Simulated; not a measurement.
# As4C2, Hartree-Fock: a self-consistent calculation at fixed positions

Program: an electronic-structure code (development build), plane waves with its own PAW datasets. The cell is a known structure type with other elements put in, at an estimated volume. It was generated, and needn't be a real material.

## Input

Lengths are in Å, energies in eV and positions fractional. Keys for the starting density, mixing and convergence are left out.

```yaml
crystal:
  lattice:
    - [3.529129, 0.0, 0.0]
    - [0.0, 3.529129, 0.0]
    - [0.0, 0.0, 7.228133]
  atoms:
    - { symbol: As, position: [0.0, 0.5, 0.33] }
    - { symbol: As, position: [0.5, 0.0, 0.67] }
    - { symbol: As, position: [0.0, 0.0, 0.0] }
    - { symbol: As, position: [0.5, 0.5, 0.0] }
    - { symbol: C, position: [0.0, 0.5, 0.735] }
    - { symbol: C, position: [0.5, 0.0, 0.265] }
kpoints:
  mp_grid: { grid: [3, 3, 2], shift: [0, 0, 0] }
magnetization:
  spin_polarized: false
scf:
  occupations: { method: fermi_dirac }
hamiltonian:
  pseudopotentials: { kind: paw }
  xc: hf
basis:
  ecutwfc: 420
```

## Result

The hybrid ran on the mesh above. Its free energy and density were then corrected to a 5×5×3 mesh, by adding the change that a PBE run showed between the two meshes.

- Free energy: -19738.6503 eV per cell, -3289.7751 eV per atom (its zero depends on the PAW datasets)
- Valence electrons: 68
- k-points at the start of the run: 6
- Spin: not polarised

Electrons near each atom are the smooth valence density's integral over a sphere (radii in Å: As 1.40, C 1.06). The spheres may overlap, only waves up to 11 Å⁻¹ are summed, and the values aren't ionic charges.

| Atom | Electrons |
|---|---|
| As 1 | 13.58 |
| As 2 | 13.58 |
| As 3 | 14.20 |
| As 4 | 14.20 |
| C 5 | 3.29 |
| C 6 | 3.29 |

Long-wave Fourier components of the smooth valence density, as its integral over the cell times exp(-iG·r), in electrons:

| h k l | d, Å | Re | Im |
|---|---|---|---|
| 0 0 1 | 7.228 | 13.5 | 0.00 |
| 0 0 2 | 3.614 | 5.06 | 0.00 |
| 0 1 1 | 3.171 | 0.00 | 13.2 |
| 0 1 -1 | 3.171 | 0.00 | -13.2 |
| 1 0 1 | 3.171 | 0.00 | -13.2 |
| 1 0 -1 | 3.171 | 0.00 | 13.2 |
| 0 1 2 | 2.525 | 0.00 | -14.0 |
| 0 1 -2 | 2.525 | 0.00 | 14.0 |
| 1 0 2 | 2.525 | 0.00 | 14.0 |
| 1 0 -2 | 2.525 | 0.00 | -14.0 |
| 1 1 0 | 2.495 | -3.46 | 0.00 |
| 1 -1 0 | 2.495 | -3.46 | 0.00 |
| 0 0 3 | 2.409 | 34.8 | 0.00 |
| 1 1 1 | 2.359 | 24.8 | 0.00 |

This state isn't known to be the ground state.
